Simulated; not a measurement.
# BiNi, r2SCAN +U: a self-consistent calculation at fixed positions

Program: an electronic-structure code (development build), plane waves with its own PAW datasets. The cell is a known structure type with other elements put in, then strained and with its atoms displaced. It was generated, and needn't be a real material.

## Input

Lengths are in Å, energies in eV and positions fractional. Keys for the starting density, mixing and convergence are left out.

```yaml
crystal:
  lattice:
    - [6.0e-06, 3.197778, 3.197696]
    - [3.197769, -3.2e-05, 3.197733]
    - [3.19767, 3.197717, 6.7e-05]
  atoms:
    - { symbol: Bi, position: [0.221574, 0.251649, 0.263869] }
    - { symbol: Ni, position: [0.009401, 0.989859, 0.984956], spin: 2.0 }
kpoints:
  mp_grid: { grid: [5, 5, 5], shift: [0.0, 0.0, 0.0] }
magnetization:
  spin_polarized: true
scf:
  occupations: { method: fermi_dirac, width: 0.0183 }
hamiltonian:
  pseudopotentials: { kind: paw }
  xc: r2scan
  hubbard: { projectors: atomic, sites: [{ species: Ni, l: d, u_eff: 5.34 }] }
basis:
  ecutwfc: 500
```

## Result

- Free energy: -18253.5544 eV per cell, -9126.7772 eV per atom (its zero depends on the PAW datasets)
- Energy extrapolated to zero smearing: -18253.5531 eV per cell
- Valence electrons: 33
- k-points at the start of the run: 63
- Spin: collinear
- Total spin moment of the cell: about 1.0 μB

Electrons near each atom are the smooth valence density's integral over a sphere (radii in Å: Bi 1.40, Ni 1.38). The spheres may overlap, only waves up to 11 Å⁻¹ are summed, and the values aren't ionic charges. The spin moments are the program's own, from other spheres that don't overlap.

| Atom | Electrons | Spin moment, μB |
|---|---|---|
| Bi 1 | 12.78 | -0.02 |
| Ni 2 | 17.20 | 1.03 |

Eigenvalues of the Hubbard occupation matrices (spin up; spin down):

- Ni 2 3d: 0.97 0.98 0.98 0.99 1.00; 0.03 0.94 0.96 0.98 0.99

Long-wave Fourier components of the smooth valence density, as its integral over the cell times exp(-iG·r), in electrons:

| h k l | d, Å | Re | Im |
|---|---|---|---|
| 0 1 0 | 3.692 | 14.6 | -8.55 |
| 1 1 1 | 3.692 | 14.0 | 10.9 |
| 1 0 0 | 3.692 | 16.5 | -10.2 |
| 0 0 1 | 3.692 | 13.8 | -8.05 |
| 1 0 1 | 3.198 | 5.61 | -0.27 |
| 0 1 1 | 3.198 | 5.43 | 3.01 |
| 1 1 0 | 3.198 | 5.71 | -1.34 |
| 1 -1 0 | 2.261 | 16.8 | -0.41 |
| 1 2 1 | 2.261 | 16.8 | 2.27 |
| 2 1 1 | 2.261 | 16.9 | 1.87 |
| 0 1 -1 | 2.261 | 16.8 | 0.06 |
| 1 1 2 | 2.261 | 16.7 | 2.20 |
| 1 0 -1 | 2.261 | 16.7 | -0.36 |
| 1 -1 1 | 1.928 | 10.6 | -4.34 |

This state isn't known to be the ground state.
